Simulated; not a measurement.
# La2Fe2O3S2, a composed functional: a self-consistent calculation at fixed positions

Program: an electronic-structure code (development build), plane waves with its own PAW datasets. The cell is a known structure type with other elements put in, at an estimated volume. It was generated, and needn't be a real material.

## Input

Lengths are in Å, energies in eV and positions fractional. Keys for the starting density, mixing and convergence are left out.

```yaml
crystal:
  lattice:
    - [0.0, 4.04563937, 0.0]
    - [4.04563937, 0.0, 0.0]
    - [2.02282019, 2.02282019, -9.15747192]
  atoms:
    - { symbol: La, position: [0.68344, 0.68344, 0.63312] }
    - { symbol: La, position: [0.31656, 0.31656, 0.36688] }
    - { symbol: Fe, position: [0.0, 0.5, 0.0] }
    - { symbol: Fe, position: [0.5, 0.0, 0.0] }
    - { symbol: O, position: [0.25, 0.75, 0.5] }
    - { symbol: O, position: [0.75, 0.25, 0.5] }
    - { symbol: O, position: [0.5, 0.5, 0.0] }
    - { symbol: S, position: [0.09516, 0.09516, 0.80968] }
    - { symbol: S, position: [0.90484, 0.90484, 0.19032] }
kpoints:
  mp_grid: { grid: [5, 5, 2], shift: [0.5, 0.5, 0.5] }
magnetization:
  spin_polarized: false
scf:
  occupations: { method: fermi_dirac }
  lower_state_search: "off"
hamiltonian:
  pseudopotentials: { kind: paw }
  xc: { exchange: { slater: 0.84, rpw86: 0.16 }, correlation: vwn5 }
basis:
  ecutwfc: 420
```

## Result

- Free energy: -24571.5926 eV per cell, -2730.1770 eV per atom (its zero depends on the PAW datasets)
- Energy extrapolated to zero smearing: -24571.3977 eV per cell
- Valence electrons: 84
- k-points at the start of the run: 15
- Spin: not polarised

Electrons near each atom are the smooth valence density's integral over a sphere (radii in Å: La 1.40, Fe 1.40, O 0.95, S 1.32). The spheres may overlap, only waves up to 11 Å⁻¹ are summed, and the values aren't ionic charges.

| Atom | Electrons |
|---|---|
| La 1 | 8.26 |
| La 2 | 8.26 |
| Fe 3 | 15.54 |
| Fe 4 | 15.54 |
| O 5 | 5.71 |
| O 6 | 5.71 |
| O 7 | 5.61 |
| S 8 | 5.24 |
| S 9 | 5.24 |

Long-wave Fourier components of the smooth valence density, as its integral over the cell times exp(-iG·r), in electrons:

| h k l | d, Å | Re | Im |
|---|---|---|---|
| 0 0 1 | 9.158 | 15.8 | 0.00 |
| 0 0 2 | 4.579 | 35.7 | 0.00 |
| 0 1 0 | 3.950 | -3.57 | 0.00 |
| 0 1 1 | 3.950 | -3.57 | 0.00 |
| 1 0 0 | 3.950 | -3.57 | 0.00 |
| 1 0 1 | 3.950 | -3.57 | 0.00 |
| 0 1 -1 | 3.372 | 3.07 | 0.00 |
| 1 0 -1 | 3.372 | 3.07 | 0.00 |
| 0 1 2 | 3.372 | 3.07 | 0.00 |
| 1 0 2 | 3.372 | 3.07 | 0.00 |
| 0 0 3 | 3.053 | 20.0 | 0.00 |
| 1 1 1 | 2.861 | -14.6 | 0.00 |
| 1 -1 0 | 2.861 | -14.6 | 0.00 |
| 1 1 0 | 2.731 | -11.9 | 0.00 |

This state isn't known to be the ground state.
